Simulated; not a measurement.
# Cl8Tl2PdHg2Cd, PBE: a self-consistent calculation at fixed positions

Program: an electronic-structure code (development build), plane waves with its own PAW datasets. The cell is a crystal's, with a point defect. It was generated, and needn't be a real material.

## Input

Lengths are in Å, energies in eV and positions fractional. Keys for the starting density, mixing and convergence are left out.

```yaml
crystal:
  lattice:
    - [6.103459, 3.42183, -0.033699]
    - [6.132527, -3.470902, -0.081731]
    - [3.569321, -0.079641, -9.683218]
  atoms:
    - { symbol: Cl, position: [0.880825, 0.922992, 0.674825] }
    - { symbol: Cl, position: [0.027574, 0.124866, 0.318334] }
    - { symbol: Tl, position: [0.399897, 0.391152, 0.831089] }
    - { symbol: Tl, position: [0.615584, 0.595493, 0.17854] }
    - { symbol: Pd, position: [0.984109, 0.024381, 0.986095] }
    - { symbol: Cl, position: [0.373346, 0.310555, 0.492219] }
    - { symbol: Cl, position: [0.635453, 0.659836, 0.509342] }
    - { symbol: Hg, position: [0.201829, 0.137077, 0.581259] }
    - { symbol: Hg, position: [0.862012, 0.886601, 0.402862] }
    - { symbol: Cl, position: [0.928376, 0.348972, 0.872559] }
    - { symbol: Cl, position: [0.633849, 0.10638, 0.123923] }
    - { symbol: Cl, position: [0.118533, 0.596807, 0.143608] }
    - { symbol: Cl, position: [0.37266, 0.901563, 0.875973] }
    - { symbol: Cd, position: [0.211137, 0.797054, 0.467478] }
kpoints:
  mp_grid: { grid: [3, 3, 2], shift: [0.5, 0.0, 0.0] }
magnetization:
  spin_polarized: false
scf:
  occupations: { method: fermi_dirac }
  lower_state_search: "off"
hamiltonian:
  pseudopotentials: { kind: paw }
  xc: pbe
basis:
  ecutwfc: 420
```

## Result

- Free energy: -74382.4939 eV per cell, -5313.0353 eV per atom (its zero depends on the PAW datasets)
- Energy extrapolated to zero smearing: -74382.4234 eV per cell
- Valence electrons: 160
- k-points at the start of the run: 10
- Spin: not polarised

Electrons near each atom are the smooth valence density's integral over a sphere (radii in Å: Cl 1.28, Tl 1.40, Pd 1.40, Hg 1.40, Cd 1.40). The spheres may overlap, only waves up to 11 Å⁻¹ are summed, and the values aren't ionic charges.

| Atom | Electrons |
|---|---|
| Cl 1 | 6.14 |
| Cl 2 | 6.35 |
| Tl 3 | 11.07 |
| Tl 4 | 11.07 |
| Pd 5 | 17.41 |
| Cl 6 | 6.65 |
| Cl 7 | 6.14 |
| Hg 8 | 18.88 |
| Hg 9 | 18.66 |
| Cl 10 | 6.35 |
| Cl 11 | 6.21 |
| Cl 12 | 6.11 |
| Cl 13 | 6.16 |
| Cd 14 | 18.92 |

Long-wave Fourier components of the smooth valence density, as its integral over the cell times exp(-iG·r), in electrons:

| h k l | d, Å | Re | Im |
|---|---|---|---|
| 0 0 1 | 9.648 | -23.2 | -4.76 |
| 1 1 1 | 5.929 | 15.4 | -9.39 |
| 0 1 0 | 5.911 | 33.4 | 8.53 |
| 1 0 0 | 5.896 | 23.7 | -16.1 |
| 1 1 0 | 5.720 | 27.0 | 1.41 |
| 0 1 1 | 5.545 | 6.70 | -16.3 |
| 1 0 1 | 5.464 | 13.9 | 14.5 |
| 0 0 2 | 4.824 | 35.7 | 11.0 |
| 1 0 -1 | 4.687 | -23.5 | 23.1 |
| 0 1 -1 | 4.653 | -34.6 | -18.0 |
| 1 1 2 | 4.573 | 1.79 | 13.3 |
| 1 1 -1 | 4.297 | 0.66 | 5.78 |
| 0 1 2 | 4.155 | 17.4 | 15.8 |
| 1 0 2 | 4.093 | 15.6 | -7.79 |

This state isn't known to be the ground state.
